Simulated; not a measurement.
# K4Ag2As2, revPBE: a self-consistent calculation at fixed positions

Program: an electronic-structure code (development build), plane waves with its own PAW datasets. The cell is a slab in vacuum. It was generated, and needn't be a real material.

## Input

Lengths are in Å, energies in eV and positions fractional. Keys for the starting density, mixing and convergence are left out.

```yaml
crystal:
  lattice:
    - [6.380722, 0.0, 0.0]
    - [1.510287, 6.227371, 0.0]
    - [0.0, 0.0, 21.96302712]
  atoms:
    - { symbol: K, position: [0.685879, 0.962559, 0.52265179] }
    - { symbol: K, position: [0.323149, 0.033312, 0.40992433] }
    - { symbol: K, position: [0.946796, 0.695487, 0.38701405] }
    - { symbol: K, position: [0.005758, 0.363434, 0.53657021] }
    - { symbol: Ag, position: [0.439657, 0.498425, 0.61298595] }
    - { symbol: Ag, position: [0.472534, 0.511292, 0.47046088] }
    - { symbol: As, position: [0.242925, 0.747038, 0.51191602] }
    - { symbol: As, position: [0.763428, 0.239356, 0.3945514] }
kpoints:
  mp_grid: { grid: [3, 3, 1], shift: [0.0, 0.0, 0.0] }
magnetization:
  spin_polarized: false
scf:
  occupations: { method: fermi_dirac }
  lower_state_search: "off"
hamiltonian:
  pseudopotentials: { kind: paw }
  xc: revpbe
efield:
  axis: 3
  dipole_correction: true
  amplitude: 0.077
basis:
  ecutwfc: 420
```

## Result

- Free energy: -31075.7544 eV per cell, -3884.4693 eV per atom (its zero depends on the PAW datasets)
- Energy extrapolated to zero smearing: -31075.6892 eV per cell
- Valence electrons: 104
- k-points at the start of the run: 5
- Spin: not polarised

Electrons near each atom are the smooth valence density's integral over a sphere (radii in Å: K 1.40, Ag 1.40, As 1.40). The spheres may overlap, only waves up to 11 Å⁻¹ are summed, and the values aren't ionic charges.

| Atom | Electrons |
|---|---|
| K 1 | 7.84 |
| K 2 | 7.87 |
| K 3 | 7.83 |
| K 4 | 7.84 |
| Ag 5 | 17.89 |
| Ag 6 | 18.43 |
| As 7 | 14.51 |
| As 8 | 13.85 |

Long-wave Fourier components of the smooth valence density, as the integral over the cell of the density times exp(-iG·r), in electrons:

| h k l | d, Å | Re | Im |
|---|---|---|---|
| 0 0 1 | 21.963 | -91.0 | -6.54 |
| 0 0 2 | 10.982 | 58.4 | 10.5 |
| 0 0 3 | 7.321 | -21.8 | -10.5 |
| 0 1 0 | 6.227 | -26.4 | 2.42 |
| 1 0 0 | 6.201 | -22.7 | -6.80 |
| 0 1 1 | 5.991 | 17.9 | -14.9 |
| 0 1 -1 | 5.991 | 26.9 | 6.83 |
| 1 0 1 | 5.968 | 30.3 | -1.69 |
| 1 0 -1 | 5.968 | 9.80 | 17.1 |
| 0 0 4 | 5.491 | -3.65 | 6.87 |
| 0 1 2 | 5.417 | -5.62 | 23.6 |
| 0 1 -2 | 5.417 | -20.0 | -7.24 |
| 1 0 2 | 5.400 | -28.1 | 2.00 |
| 1 0 -2 | 5.400 | 1.60 | -21.6 |

This state isn't known to be the ground state.
